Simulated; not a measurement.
# Ru2Si2Gd2, PBE: a self-consistent calculation at fixed positions

Program: an electronic-structure code (development build), plane waves with its own PAW datasets. The cell is strained, with displaced atoms. It was generated, and needn't be a real material.

## Input

Lengths are in Å, energies in eV and positions fractional. Keys for the starting density, mixing and convergence are left out.

```yaml
crystal:
  lattice:
    - [4.242137, 0.017068, 0.030149]
    - [0.017068, 4.128504, -0.025329]
    - [0.047582, -0.039975, 6.43341]
  atoms:
    - { symbol: Ru, position: [0.74454, 0.248691, 0.99409], spin: 2.0 }
    - { symbol: Ru, position: [0.24645, 0.742281, 0.002846], spin: 2.0 }
    - { symbol: Si, position: [0.231391, 0.267982, 0.176563] }
    - { symbol: Si, position: [0.752046, 0.747029, 0.823405] }
    - { symbol: Gd, position: [0.246067, 0.252295, 0.681613], spin: 7.0 }
    - { symbol: Gd, position: [0.753127, 0.750637, 0.323522], spin: 7.0 }
kpoints:
  mp_grid: { grid: [4, 4, 3], shift: [0.0, 0.0, 0.0] }
magnetization:
  spin_polarized: true
scf:
  occupations: { method: fermi_dirac }
hamiltonian:
  pseudopotentials: { kind: paw }
  xc: pbe
basis:
  ecutwfc: 420
```

## Result

- Free energy: -31697.9767 eV per cell, -5282.9961 eV per atom (its zero depends on the PAW datasets)
- Energy extrapolated to zero smearing: -31697.9110 eV per cell
- Valence electrons: 76
- k-points at the start of the run: 26
- Spin: collinear
- Total spin moment of the cell: about 14.5 μB

Electrons near each atom are the smooth valence density's integral over a sphere (radii in Å: Ru 1.40, Si 1.40, Gd 1.40). The spheres may overlap, only waves up to 11 Å⁻¹ are summed, and the values aren't ionic charges. The spin moments are the program's own, from other spheres that don't overlap.

| Atom | Electrons | Spin moment, μB |
|---|---|---|
| Ru 1 | 15.62 | 0.00 |
| Ru 2 | 15.63 | 0.00 |
| Si 3 | 3.96 | -0.01 |
| Si 4 | 3.98 | -0.01 |
| Gd 5 | 15.83 | 6.99 |
| Gd 6 | 15.81 | 7.00 |

Long-wave Fourier components of the smooth valence density, as its integral over the cell times exp(-iG·r), in electrons:

| h k l | d, Å | Re | Im |
|---|---|---|---|
| 0 0 1 | 6.433 | 17.9 | 0.49 |
| 1 0 0 | 4.242 | 0.75 | 0.01 |
| 0 1 0 | 4.128 | -0.93 | 0.00 |
| 1 0 1 | 3.565 | 17.6 | -0.47 |
| 1 0 -1 | 3.518 | -18.1 | -0.23 |
| 0 1 -1 | 3.494 | -19.4 | -0.30 |
| 0 1 1 | 3.455 | 18.4 | -0.39 |
| 0 0 2 | 3.216 | 4.86 | 0.84 |
| 1 1 0 | 2.971 | -3.58 | 1.23 |
| 1 -1 0 | 2.946 | 3.46 | 0.48 |
| 1 1 1 | 2.698 | 25.1 | 0.98 |
| 1 -1 1 | 2.698 | -25.1 | -0.02 |
| 1 1 -1 | 2.696 | 24.5 | 0.91 |
| 1 -1 -1 | 2.659 | -24.2 | 0.01 |

This state isn't known to be the ground state.
